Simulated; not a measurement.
# RbSi, r2SCAN: a self-consistent calculation at fixed positions

Program: an electronic-structure code (development build), plane waves with its own PAW datasets. The system is an isolated atom, molecule or cluster in a periodic box.

## Input

Lengths are in Å, energies in eV and positions fractional. Keys for the starting density, mixing and convergence are left out.

```yaml
crystal:
  lattice:
    - [10.681773, 0.0, 0.0]
    - [0.0, 11.946909, 0.0]
    - [0.0, 0.0, 12.390649]
  atoms:
    - { symbol: Rb, position: [0.445911443, 0.595284989, 0.396363494], spin: 2.0 }
    - { symbol: Si, position: [0.554088557, 0.404715011, 0.603636506], spin: 0.0 }
kpoints:
  mp_grid: { grid: [1, 1, 1], shift: [0.0, 0.0, 0.0] }
magnetization:
  spin_polarized: true
scf:
  occupations: { method: fermi_dirac, width: 0.0364 }
hamiltonian:
  pseudopotentials: { kind: paw }
  xc: r2scan
basis:
  ecutwfc: 500
total_charge: -1
```

## Result

- Free energy: -3915.1733 eV per cell, -1957.5867 eV per atom (its zero depends on the PAW datasets)
- Energy extrapolated to zero smearing: -3915.1732 eV per cell
- Valence electrons: 14
- k-points at the start of the run: 1
- Spin: collinear
- Total spin moment of the cell: about 2.0 μB

Electrons near each atom are the smooth valence density's integral over a sphere (radii in Å: Rb 1.40, Si 1.40). The spheres may overlap, only waves up to 11 Å⁻¹ are summed, and the values aren't ionic charges. The spin moments are the program's own, from other spheres that don't overlap.

| Atom | Electrons | Spin moment, μB |
|---|---|---|
| Rb 1 | 7.44 | -0.01 |
| Si 2 | 2.71 | 1.67 |

Long-wave Fourier components of the smooth valence density, as its integral over the cell times exp(-iG·r), in electrons:

| h k l | d, Å | Re | Im |
|---|---|---|---|
| 0 0 1 | 12.391 | -10.0 | -2.69 |
| 0 1 0 | 11.947 | -10.4 | 2.48 |
| 1 0 0 | 10.682 | -11.6 | -1.43 |
| 0 1 1 | 8.600 | 11.7 | 0.22 |
| 0 1 -1 | 8.600 | 3.50 | -3.75 |
| 1 0 1 | 8.090 | 6.17 | 3.34 |
| 1 0 -1 | 8.090 | 10.9 | -1.26 |
| 1 1 0 | 7.963 | 11.0 | -1.05 |
| 1 -1 0 | 7.963 | 6.64 | 3.22 |
| 1 1 1 | 6.699 | -9.83 | -1.53 |
| 1 1 -1 | 6.699 | -6.48 | 3.11 |
| 1 -1 1 | 6.699 | 0.26 | -3.75 |
| 1 -1 -1 | 6.699 | -10.2 | -1.14 |
| 0 0 2 | 6.195 | 2.63 | 3.73 |

This state isn't known to be the ground state.
